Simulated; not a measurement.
# Pd2SnMn, r2SCAN: a self-consistent calculation at fixed positions

Program: an electronic-structure code (development build), plane waves with its own PAW datasets. The cell is a slab in vacuum. It was generated, and needn't be a real material.

## Input

Lengths are in Å, energies in eV and positions fractional. Keys for the starting density, mixing and convergence are left out.

```yaml
crystal:
  lattice:
    - [4.655294, 0.0, 0.0]
    - [2.326413, -3.876075, 0.0]
    - [0.0, 0.0, 12.822053]
  atoms:
    - { symbol: Pd, position: [0.616193, 0.62461, 0.108224] }
    - { symbol: Sn, position: [0.959161, 0.972658, 0.172142] }
    - { symbol: Mn, position: [0.28001, 0.305033, 0.041966] }
    - { symbol: Pd, position: [0.273975, 0.35581, 0.255284] }
kpoints:
  mp_grid: { grid: [5, 5, 1], shift: [0.0, 0.0, 0.0] }
magnetization:
  spin_polarized: false
scf:
  occupations: { method: fermi_dirac }
  lower_state_search: "off"
hamiltonian:
  pseudopotentials: { kind: paw }
  xc: r2scan
basis:
  ecutwfc: 500
```

## Result

- Free energy: -23908.9070 eV per cell, -5977.2268 eV per atom (its zero depends on the PAW datasets)
- Energy extrapolated to zero smearing: -23908.8006 eV per cell
- Valence electrons: 65
- k-points at the start of the run: 13
- Spin: not polarised

Electrons near each atom are the smooth valence density's integral over a sphere (radii in Å: Pd 1.40, Sn 1.40, Mn 1.40). The spheres may overlap, only waves up to 11 Å⁻¹ are summed, and the values aren't ionic charges.

| Atom | Electrons |
|---|---|
| Pd 1 | 17.25 |
| Sn 2 | 12.23 |
| Mn 3 | 13.95 |
| Pd 4 | 17.14 |

Long-wave Fourier components of the smooth valence density, as its integral over the cell times exp(-iG·r), in electrons:

| h k l | d, Å | Re | Im |
|---|---|---|---|
| 0 0 1 | 12.822 | 33.5 | -44.3 |
| 0 0 2 | 6.411 | -7.81 | -31.9 |
| 0 0 3 | 4.274 | -6.82 | -6.25 |
| 1 0 0 | 3.991 | -5.10 | -13.5 |
| 1 1 0 | 3.990 | -9.83 | 6.32 |
| 0 1 0 | 3.876 | -12.6 | -10.4 |
| 1 0 1 | 3.811 | -14.2 | -1.63 |
| 1 0 -1 | 3.811 | 3.08 | -3.11 |
| 1 1 1 | 3.810 | 1.88 | 0.42 |
| 1 1 -1 | 3.810 | -11.1 | -7.05 |
| 0 1 1 | 3.710 | -12.6 | 5.11 |
| 0 1 -1 | 3.710 | -0.49 | -9.05 |
| 1 0 2 | 3.389 | -1.41 | 6.83 |
| 1 0 -2 | 3.389 | -12.0 | 0.73 |

This state isn't known to be the ground state.
